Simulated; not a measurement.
# Cs2KF6Mn, r2SCAN: a self-consistent calculation at fixed positions

Program: an electronic-structure code (development build), plane waves with its own PAW datasets. The cell is a known structure type with other elements put in, at an estimated volume. It was generated, and needn't be a real material.

## Input

Lengths are in Å, energies in eV and positions fractional. Keys for the starting density, mixing and convergence are left out.

```yaml
crystal:
  lattice:
    - [0.0, 4.51226357, 4.51226357]
    - [4.51226357, 0.0, 4.51226357]
    - [4.51226357, 4.51226357, 0.0]
  atoms:
    - { symbol: Cs, position: [0.25, 0.25, 0.25] }
    - { symbol: Cs, position: [0.75, 0.75, 0.75] }
    - { symbol: K, position: [0.5, 0.5, 0.5] }
    - { symbol: F, position: [0.78, 0.22, 0.22] }
    - { symbol: F, position: [0.22, 0.78, 0.22] }
    - { symbol: F, position: [0.22, 0.78, 0.78] }
    - { symbol: F, position: [0.78, 0.22, 0.78] }
    - { symbol: F, position: [0.22, 0.22, 0.78] }
    - { symbol: F, position: [0.78, 0.78, 0.22] }
    - { symbol: Mn, position: [0.0, 0.0, 0.0] }
kpoints:
  mp_grid: { grid: [4, 4, 4], shift: [0.0, 0.0, 0.0] }
magnetization:
  spin_polarized: false
scf:
  occupations: { method: fermi_dirac }
  lower_state_search: "off"
hamiltonian:
  pseudopotentials: { kind: paw }
  xc: r2scan
basis:
  ecutwfc: 500
```

## Result

- Free energy: -21687.0686 eV per cell, -2168.7069 eV per atom (its zero depends on the PAW datasets)
- Energy extrapolated to zero smearing: -21686.8786 eV per cell
- Valence electrons: 84
- k-points at the start of the run: 8
- Spin: not polarised

Electrons near each atom are the smooth valence density's integral over a sphere (radii in Å: Cs 1.40, K 1.40, F 0.96, Mn 1.40). The spheres may overlap, only waves up to 11 Å⁻¹ are summed, and the values aren't ionic charges.

| Atom | Electrons |
|---|---|
| Cs 1 | 6.69 |
| Cs 2 | 6.69 |
| K 3 | 7.92 |
| F 4 | 6.71 |
| F 5 | 6.71 |
| F 6 | 6.71 |
| F 7 | 6.71 |
| F 8 | 6.71 |
| F 9 | 6.71 |
| Mn 10 | 14.75 |

Long-wave Fourier components of the smooth valence density, as its integral over the cell times exp(-iG·r), in electrons:

| h k l | d, Å | Re | Im |
|---|---|---|---|
| 0 0 1 | 5.210 | 13.1 | 0.00 |
| 0 1 0 | 5.210 | 13.1 | 0.00 |
| 1 0 0 | 5.210 | 13.1 | 0.00 |
| 1 1 1 | 5.210 | 13.1 | 0.00 |
| 0 1 1 | 4.512 | 21.9 | 0.00 |
| 1 0 1 | 4.512 | 21.9 | 0.00 |
| 1 1 0 | 4.512 | 21.9 | 0.00 |
| 0 1 -1 | 3.191 | 12.8 | 0.00 |
| 1 0 -1 | 3.191 | 12.8 | 0.00 |
| 1 1 2 | 3.191 | 12.8 | 0.00 |
| 1 2 1 | 3.191 | 12.8 | 0.00 |
| 1 -1 0 | 3.191 | 12.8 | 0.00 |
| 2 1 1 | 3.191 | 12.8 | 0.00 |
| 1 1 -1 | 2.721 | 3.29 | 0.00 |

This state isn't known to be the ground state.
